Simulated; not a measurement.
# BaGeAg2S4, a composed functional: a self-consistent calculation at fixed positions

Program: an electronic-structure code (development build), plane waves with its own PAW datasets. The cell is a known structure type with other elements put in, at an estimated volume. It was generated, and needn't be a real material. It carries a charge of +1 e.

## Input

Lengths are in Å, energies in eV and positions fractional. Keys for the starting density, mixing and convergence are left out.

```yaml
crystal:
  lattice:
    - [-3.527626, 4.017643, 3.3925]
    - [3.527626, -4.017643, 3.3925]
    - [3.527626, 4.017643, -3.3925]
  atoms:
    - { symbol: Ba, position: [0.0, 0.0, 0.0] }
    - { symbol: Ge, position: [0.5, 0.0, 0.5] }
    - { symbol: Ag, position: [0.2041, 0.5, 0.7041] }
    - { symbol: Ag, position: [0.7959, 0.5, 0.2959] }
    - { symbol: S, position: [0.5335, 0.3959, 0.5262] }
    - { symbol: S, position: [0.8697, 0.0073, 0.4738] }
    - { symbol: S, position: [0.4665, 0.9927, 0.8624] }
    - { symbol: S, position: [0.1303, 0.6041, 0.1376] }
kpoints:
  mp_grid: { grid: [4, 4, 4], shift: [0.0, 0.0, 0.0] }
magnetization:
  spin_polarized: false
scf:
  occupations: { method: tetrahedron }
  lower_state_search: "off"
hamiltonian:
  pseudopotentials: { kind: paw }
  xc: { exchange: r2scan, correlation: pbesol }
total_charge: 1
basis:
  ecutwfc: 500
```

## Result

- Free energy: -29156.8569 eV per cell, -3644.6071 eV per atom (its zero depends on the PAW datasets)
- Valence electrons: 85
- k-points at the start of the run: 18
- Spin: not polarised

Electrons near each atom are the smooth valence density's integral over a sphere (radii in Å: Ba 1.40, Ge 1.40, Ag 1.40, S 1.32). The spheres may overlap, only waves up to 11 Å⁻¹ are summed, and the values aren't ionic charges.

| Atom | Electrons |
|---|---|
| Ba 1 | 7.31 |
| Ge 2 | 12.83 |
| Ag 3 | 17.96 |
| Ag 4 | 17.96 |
| S 5 | 5.28 |
| S 6 | 5.28 |
| S 7 | 5.28 |
| S 8 | 5.28 |

Long-wave Fourier components of the smooth valence density, as the integral over the cell of the density times exp(-iG·r), in electrons:

| h k l | d, Å | Re | Im |
|---|---|---|---|
| 0 0 1 | 5.302 | -17.7 | 0.00 |
| 1 -1 0 | 5.302 | -17.7 | 0.00 |
| 0 1 -1 | 5.184 | 1.26 | 0.00 |
| 1 0 0 | 5.184 | 1.26 | 0.00 |
| 0 1 0 | 4.891 | -12.2 | 0.00 |
| 1 0 -1 | 4.891 | -12.2 | 0.00 |
| 1 -1 1 | 4.018 | -16.6 | 0.00 |
| 1 -1 -1 | 3.528 | 32.5 | 0.00 |
| 1 1 -1 | 3.393 | 31.2 | 0.00 |
| 0 1 -2 | 3.104 | 34.3 | -8.54 |
| 1 0 1 | 3.104 | 34.3 | -8.54 |
| 1 -2 1 | 3.104 | 34.3 | -8.54 |
| 2 -1 0 | 3.104 | 34.3 | 8.54 |
| 0 1 1 | 2.916 | 2.00 | 5.45 |

This state isn't known to be the ground state.
